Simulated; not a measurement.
# I2As6Li2, PBE: a self-consistent calculation at fixed positions

Program: an electronic-structure code (development build), plane waves with its own PAW datasets. The cell is a known structure type with other elements put in, then strained and with its atoms displaced. It was generated, and needn't be a real material.

## Input

Lengths are in Å, energies in eV and positions fractional. Keys for the starting density, mixing and convergence are left out.

```yaml
crystal:
  lattice:
    - [3.398759, 5.372751, 0.081279]
    - [-3.32841, 5.332135, 0.144369]
    - [-0.059558, 0.122985, 6.263379]
  atoms:
    - { symbol: I, position: [0.303485, 0.307888, 0.236836] }
    - { symbol: I, position: [0.694546, 0.715873, 0.747287] }
    - { symbol: As, position: [0.295, 0.681677, 0.978396] }
    - { symbol: As, position: [0.316422, 0.037111, 0.449168] }
    - { symbol: As, position: [0.025271, 0.348186, 0.970952] }
    - { symbol: As, position: [0.617583, 0.372659, 0.520092] }
    - { symbol: As, position: [0.647924, 0.009818, 0.959733] }
    - { symbol: As, position: [0.037377, 0.641615, 0.506112] }
    - { symbol: Li, position: [0.952642, 0.011117, 0.343967] }
    - { symbol: Li, position: [0.975942, 0.029502, 0.703973] }
kpoints:
  mp_grid: { grid: [3, 3, 3], shift: [0.5, 0.5, 0.5] }
magnetization:
  spin_polarized: false
scf:
  occupations: { method: fermi_dirac }
  lower_state_search: "off"
hamiltonian:
  pseudopotentials: { kind: paw }
  xc: pbe
basis:
  ecutwfc: 420
```

## Result

- Free energy: -44559.8159 eV per cell, -4455.9816 eV per atom (its zero depends on the PAW datasets)
- Energy extrapolated to zero smearing: -44559.6973 eV per cell
- Valence electrons: 130
- k-points at the start of the run: 14
- Spin: not polarised

Electrons near each atom are the smooth valence density's integral over a sphere (radii in Å: I 1.40, As 1.40, Li 1.40). The spheres may overlap, only waves up to 11 Å⁻¹ are summed, and the values aren't ionic charges.

| Atom | Electrons |
|---|---|
| I 1 | 15.63 |
| I 2 | 15.35 |
| As 3 | 13.70 |
| As 4 | 14.50 |
| As 5 | 14.01 |
| As 6 | 13.79 |
| As 7 | 14.20 |
| As 8 | 14.03 |
| Li 9 | 2.96 |
| Li 10 | 2.89 |

Long-wave Fourier components of the smooth valence density, as its integral over the cell times exp(-iG·r), in electrons:

| h k l | d, Å | Re | Im |
|---|---|---|---|
| 0 0 1 | 6.258 | -1.25 | 6.01 |
| 1 0 0 | 5.728 | -5.56 | -9.39 |
| 0 1 0 | 5.660 | -7.72 | -1.86 |
| 1 1 0 | 5.349 | -21.5 | 7.64 |
| 0 1 1 | 4.279 | -21.1 | -0.54 |
| 1 0 1 | 4.237 | -27.2 | 0.57 |
| 1 0 -1 | 4.214 | 29.2 | -1.31 |
| 1 1 1 | 4.151 | 5.26 | 2.42 |
| 0 1 -1 | 4.121 | 25.3 | 3.25 |
| 1 1 -1 | 3.986 | -15.1 | -0.20 |
| 1 -1 0 | 3.363 | -4.42 | 0.08 |
| 2 1 0 | 3.168 | -7.73 | -0.25 |
| 1 2 0 | 3.134 | -11.6 | 1.60 |
| 0 0 2 | 3.129 | 34.2 | 12.9 |

This state isn't known to be the ground state.
